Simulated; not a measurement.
# Na4Pb2Pd4, PBE +U: a self-consistent calculation at fixed positions

Program: an electronic-structure code (development build), plane waves with its own PAW datasets. The cell is a known structure type with other elements put in, then strained and with its atoms displaced. It was generated, and needn't be a real material.

## Input

Lengths are in Å, energies in eV and positions fractional. Keys for the starting density, mixing and convergence are left out.

```yaml
crystal:
  lattice:
    - [7.380399, -0.0041, -0.052085]
    - [-0.0041, 7.450579, -0.001437]
    - [-0.024577, -0.000678, 3.522482]
  atoms:
    - { symbol: Na, position: [0.112007, 0.686652, 0.417977] }
    - { symbol: Na, position: [0.341924, 0.170066, 0.541976] }
    - { symbol: Na, position: [0.840826, 0.337101, 0.556999] }
    - { symbol: Na, position: [0.639663, 0.853258, 0.498931] }
    - { symbol: Pb, position: [0.974184, 0.012176, 0.026504] }
    - { symbol: Pb, position: [0.476028, 0.525081, 0.858353] }
    - { symbol: Pd, position: [0.334217, 0.898188, 0.977705] }
    - { symbol: Pd, position: [0.089887, 0.406068, 0.042675] }
    - { symbol: Pd, position: [0.585886, 0.123772, 0.004977] }
    - { symbol: Pd, position: [0.85626, 0.621292, 0.040775] }
kpoints:
  mp_grid: { grid: [3, 3, 5], shift: [0.5, 0.5, 0.5] }
magnetization:
  spin_polarized: false
scf:
  occupations: { method: fermi_dirac, width: 0.027 }
  lower_state_search: "off"
hamiltonian:
  pseudopotentials: { kind: paw }
  xc: pbe
  hubbard:
    projectors: all-electron-ortho-atomic
    sites: [{ species: Pd, l: d, u: 3.15, j: 0.52 }]
basis:
  ecutwfc: 420
```

## Result

- Free energy: -57646.3633 eV per cell, -5764.6363 eV per atom (its zero depends on the PAW datasets)
- Energy extrapolated to zero smearing: -57646.3537 eV per cell
- Valence electrons: 136
- k-points at the start of the run: 23
- Spin: not polarised

Electrons near each atom are the smooth valence density's integral over a sphere (radii in Å: Na 1.40, Pb 1.40, Pd 1.40). The spheres may overlap, only waves up to 11 Å⁻¹ are summed, and the values aren't ionic charges.

| Atom | Electrons |
|---|---|
| Na 1 | 8.73 |
| Na 2 | 8.65 |
| Na 3 | 8.59 |
| Na 4 | 8.53 |
| Pb 5 | 12.03 |
| Pb 6 | 11.97 |
| Pd 7 | 17.37 |
| Pd 8 | 17.43 |
| Pd 9 | 17.37 |
| Pd 10 | 17.46 |

Eigenvalues of the Hubbard occupation matrices (for one spin):

- Pd 7 4d: 0.95 0.95 0.98 0.98 0.99
- Pd 8 4d: 0.95 0.96 0.98 0.98 0.99
- Pd 9 4d: 0.96 0.96 0.98 0.98 0.99
- Pd 10 4d: 0.95 0.96 0.98 0.98 0.98

Long-wave Fourier components of the smooth valence density, as its integral over the cell times exp(-iG·r), in electrons:

| h k l | d, Å | Re | Im |
|---|---|---|---|
| 0 1 0 | 7.451 | 0.96 | 1.39 |
| 1 0 0 | 7.380 | 2.66 | -0.46 |
| 1 -1 0 | 5.246 | -22.5 | -7.72 |
| 1 1 0 | 5.240 | -21.0 | -1.44 |
| 0 2 0 | 3.725 | 13.3 | -3.64 |
| 2 0 0 | 3.690 | 13.4 | 5.25 |
| 0 0 1 | 3.522 | 38.7 | 0.74 |
| 1 -2 0 | 3.327 | -14.0 | -9.45 |
| 1 2 0 | 3.324 | 15.1 | 3.69 |
| 2 -1 0 | 3.308 | 2.59 | 7.33 |
| 2 1 0 | 3.305 | -10.8 | -7.33 |
| 1 0 -1 | 3.196 | 2.62 | 12.9 |
| 0 1 -1 | 3.185 | -3.42 | 1.21 |
| 0 1 1 | 3.184 | 6.02 | 0.30 |

This state isn't known to be the ground state.
